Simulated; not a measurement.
# RhAl2LiTi2Tl2Nd2, r2SCAN: a self-consistent calculation at fixed positions

Program: an electronic-structure code (development build), plane waves with its own PAW datasets. The cell is a stack of two films. It was generated, and needn't be a real material.

## Input

Lengths are in Å, energies in eV and positions fractional. Keys for the starting density, mixing and convergence are left out.

```yaml
crystal:
  lattice:
    - [4.253217, 0.015313, 0.022236]
    - [-0.015313, -4.306846, 0.019862]
    - [0.062378, -0.055718, 11.860712]
  atoms:
    - { symbol: Rh, position: [0.764743, 0.301331, 0.191888] }
    - { symbol: Al, position: [0.20204, 0.25105, 0.059319] }
    - { symbol: Al, position: [0.630776, 0.832762, 0.081843] }
    - { symbol: Li, position: [0.23605, 0.754827, 0.187912] }
    - { symbol: Ti, position: [0.550443, 0.415762, 0.646122] }
    - { symbol: Ti, position: [0.04098, 0.996854, 0.62872] }
    - { symbol: Tl, position: [0.515177, 0.990258, 0.789936] }
    - { symbol: Tl, position: [0.051977, 0.398251, 0.464026] }
    - { symbol: Nd, position: [0.514825, 0.965459, 0.367814] }
    - { symbol: Nd, position: [0.001653, 0.494137, 0.876063] }
kpoints:
  mp_grid: { grid: [4, 4, 2], shift: [0.5, 0.0, 0.0] }
magnetization:
  spin_polarized: false
scf:
  occupations: { method: gaussian, width: 0.0213 }
  lower_state_search: standard
hamiltonian:
  pseudopotentials: { kind: paw }
  xc: r2scan
basis:
  ecutwfc: 500
```

## Result

- Free energy: -50310.2532 eV per cell, -5031.0253 eV per atom (its zero depends on the PAW datasets)
- Energy extrapolated to zero smearing: -50310.2468 eV per cell
- Valence electrons: 104
- k-points at the start of the run: 16
- Spin: not polarised

Electrons near each atom are the smooth valence density's integral over a sphere (radii in Å: Rh 1.40, Al 1.40, Li 1.40, Ti 1.40, Tl 1.40, Nd 1.40). The spheres may overlap, only waves up to 11 Å⁻¹ are summed, and the values aren't ionic charges.

| Atom | Electrons |
|---|---|
| Rh 1 | 16.30 |
| Al 2 | 2.28 |
| Al 3 | 2.15 |
| Li 4 | 3.10 |
| Ti 5 | 10.80 |
| Ti 6 | 10.77 |
| Tl 7 | 11.67 |
| Tl 8 | 11.56 |
| Nd 9 | 11.56 |
| Nd 10 | 11.61 |

Long-wave Fourier components of the smooth valence density, as its integral over the cell times exp(-iG·r), in electrons:

| h k l | d, Å | Re | Im |
|---|---|---|---|
| 0 0 1 | 11.860 | -11.6 | 5.93 |
| 0 0 2 | 5.930 | -14.3 | -2.98 |
| 0 1 0 | 4.307 | -0.69 | -18.7 |
| 1 0 0 | 4.253 | 0.73 | 9.98 |
| 0 1 1 | 4.060 | -11.5 | 4.30 |
| 0 1 -1 | 4.036 | 0.86 | 1.08 |
| 1 0 1 | 4.017 | 9.82 | 6.29 |
| 1 0 -1 | 3.990 | -7.79 | 5.18 |
| 0 0 3 | 3.953 | -10.4 | 2.49 |
| 0 1 2 | 3.500 | -18.7 | 4.59 |
| 1 0 2 | 3.473 | 22.3 | -12.8 |
| 0 1 -2 | 3.469 | 0.40 | 1.43 |
| 1 0 -2 | 3.439 | 8.05 | -9.99 |
| 1 -1 0 | 3.037 | -23.8 | -0.14 |

This state isn't known to be the ground state.
